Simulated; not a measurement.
# F6Cs2Ir, PBE: a self-consistent calculation at fixed positions

Program: an electronic-structure code (development build), plane waves with its own PAW datasets. The cell is a known structure type with other elements put in, then strained and with its atoms displaced. It was generated, and needn't be a real material.

## Input

Lengths are in Å, energies in eV and positions fractional. Keys for the starting density, mixing and convergence are left out.

```yaml
crystal:
  lattice:
    - [5.916519, 0.007605, -0.007512]
    - [-2.951673, 5.121196, -0.019315]
    - [-0.006035, -0.021402, 4.804641]
  atoms:
    - { symbol: F, position: [0.15637, 0.863253, 0.236647] }
    - { symbol: F, position: [0.157105, 0.345536, 0.242506] }
    - { symbol: F, position: [0.652903, 0.841293, 0.231479] }
    - { symbol: F, position: [0.875173, 0.170791, 0.73759] }
    - { symbol: F, position: [0.310506, 0.152613, 0.750623] }
    - { symbol: F, position: [0.835939, 0.661071, 0.78814] }
    - { symbol: Cs, position: [0.324213, 0.674993, 0.718234] }
    - { symbol: Cs, position: [0.664689, 0.378089, 0.321947] }
    - { symbol: Ir, position: [0.960174, 0.934526, 0.978748] }
kpoints:
  mp_grid: { grid: [4, 4, 4], shift: [0.0, 0.0, 0.5] }
magnetization:
  spin_polarized: false
scf:
  occupations: { method: fermi_dirac, width: 0.0486 }
  lower_state_search: "off"
hamiltonian:
  pseudopotentials: { kind: paw }
  xc: pbe
basis:
  ecutwfc: 420
```

## Result

- Free energy: -28125.8684 eV per cell, -3125.0965 eV per atom (its zero depends on the PAW datasets)
- Energy extrapolated to zero smearing: -28125.8221 eV per cell
- Valence electrons: 77
- k-points at the start of the run: 32
- Spin: not polarised

Electrons near each atom are the smooth valence density's integral over a sphere (radii in Å: F 0.96, Cs 1.40, Ir 1.40). The spheres may overlap, only waves up to 11 Å⁻¹ are summed, and the values aren't ionic charges.

| Atom | Electrons |
|---|---|
| F 1 | 6.73 |
| F 2 | 6.63 |
| F 3 | 6.68 |
| F 4 | 6.65 |
| F 5 | 6.65 |
| F 6 | 6.96 |
| Cs 7 | 6.74 |
| Cs 8 | 6.75 |
| Ir 9 | 16.73 |

Long-wave Fourier components of the smooth valence density, as its integral over the cell times exp(-iG·r), in electrons:

| h k l | d, Å | Re | Im |
|---|---|---|---|
| 1 0 0 | 5.130 | 16.4 | 1.62 |
| 0 1 0 | 5.125 | 12.9 | 5.88 |
| 1 -1 0 | 5.118 | 16.3 | -2.18 |
| 0 0 1 | 4.804 | 12.1 | 1.94 |
| 0 1 -1 | 3.521 | 8.14 | 5.40 |
| 1 0 -1 | 3.518 | 14.5 | -0.49 |
| 1 -1 1 | 3.507 | 15.8 | -0.80 |
| 1 -1 -1 | 3.499 | 9.32 | -3.17 |
| 1 0 1 | 3.495 | 9.82 | 5.85 |
| 0 1 1 | 3.490 | 14.3 | 8.95 |
| 1 1 0 | 2.962 | 2.26 | 1.50 |
| 2 -1 0 | 2.958 | 5.39 | 1.54 |
| 1 -2 0 | 2.955 | 3.18 | -4.21 |
| 2 0 0 | 2.565 | -6.47 | 2.74 |

This state isn't known to be the ground state.
